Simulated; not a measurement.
# Li9Al4, r2SCAN: a self-consistent calculation at fixed positions

Program: an electronic-structure code (development build), plane waves with its own PAW datasets. The cell is strained, with displaced atoms. It was generated, and needn't be a real material.

## Input

Lengths are in Å, energies in eV and positions fractional. Keys for the starting density, mixing and convergence are left out.

```yaml
crystal:
  lattice:
    - [-0.046404, 4.397795, -0.026022]
    - [-7.692098, -2.147023, 5.227496]
    - [1.579411, -0.046917, 5.177869]
  atoms:
    - { symbol: Li, position: [0.799266, 0.534517, 0.821092] }
    - { symbol: Li, position: [0.263712, 0.482911, 0.163419] }
    - { symbol: Al, position: [0.858647, 0.695803, 0.219282] }
    - { symbol: Al, position: [0.167727, 0.293706, 0.786412] }
    - { symbol: Li, position: [0.907527, 0.816238, 0.658612] }
    - { symbol: Li, position: [0.069712, 0.179258, 0.331896] }
    - { symbol: Li, position: [0.535867, 0.096552, 0.683652] }
    - { symbol: Li, position: [0.460082, 0.920384, 0.314163] }
    - { symbol: Al, position: [0.613303, 0.230295, 0.088824] }
    - { symbol: Al, position: [0.38448, 0.774638, 0.929215] }
    - { symbol: Li, position: [0.657423, 0.383601, 0.469422] }
    - { symbol: Li, position: [0.272367, 0.614301, 0.538442] }
    - { symbol: Li, position: [0.010234, 0.99232, 0.023034] }
kpoints:
  mp_grid: { grid: [4, 2, 4], shift: [0.5, 0.0, 0.0] }
magnetization:
  spin_polarized: false
scf:
  occupations: { method: methfessel_paxton, width: 0.0394 }
  lower_state_search: "off"
hamiltonian:
  pseudopotentials: { kind: paw }
  xc: r2scan
basis:
  ecutwfc: 500
```

## Result

- Free energy: -4009.5609 eV per cell, -308.4278 eV per atom (its zero depends on the PAW datasets)
- Energy extrapolated to zero smearing: -4009.5610 eV per cell
- Valence electrons: 39
- k-points at the start of the run: 16
- Spin: not polarised

Electrons near each atom are the smooth valence density's integral over a sphere (radii in Å: Li 1.40, Al 1.40). The spheres may overlap, only waves up to 11 Å⁻¹ are summed, and the values aren't ionic charges.

| Atom | Electrons |
|---|---|
| Li 1 | 2.68 |
| Li 2 | 2.69 |
| Al 3 | 2.01 |
| Al 4 | 1.99 |
| Li 5 | 2.76 |
| Li 6 | 2.81 |
| Li 7 | 2.66 |
| Li 8 | 2.66 |
| Al 9 | 2.03 |
| Al 10 | 2.02 |
| Li 11 | 2.77 |
| Li 12 | 2.76 |
| Li 13 | 2.72 |

Long-wave Fourier components of the smooth valence density, as its integral over the cell times exp(-iG·r), in electrons:

| h k l | d, Å | Re | Im |
|---|---|---|---|
| 0 1 0 | 8.900 | -0.65 | 0.12 |
| 0 1 1 | 5.184 | 0.04 | -0.36 |
| 0 0 1 | 5.173 | -0.55 | -0.42 |
| 0 2 0 | 4.450 | 0.90 | -0.63 |
| 1 0 0 | 4.285 | 0.22 | -0.53 |
| 1 -1 0 | 4.252 | -0.16 | -0.95 |
| 0 2 1 | 4.006 | 2.96 | -0.53 |
| 0 1 -1 | 3.992 | 2.46 | 0.79 |
| 1 1 0 | 3.561 | 0.54 | 1.26 |
| 1 -2 0 | 3.505 | 0.58 | 0.46 |
| 1 -1 -1 | 3.442 | -1.61 | 0.96 |
| 1 0 1 | 3.384 | -0.97 | 0.00 |
| 1 0 -1 | 3.222 | 5.89 | -0.57 |
| 1 -2 -1 | 3.199 | -1.98 | -1.44 |

This state isn't known to be the ground state.
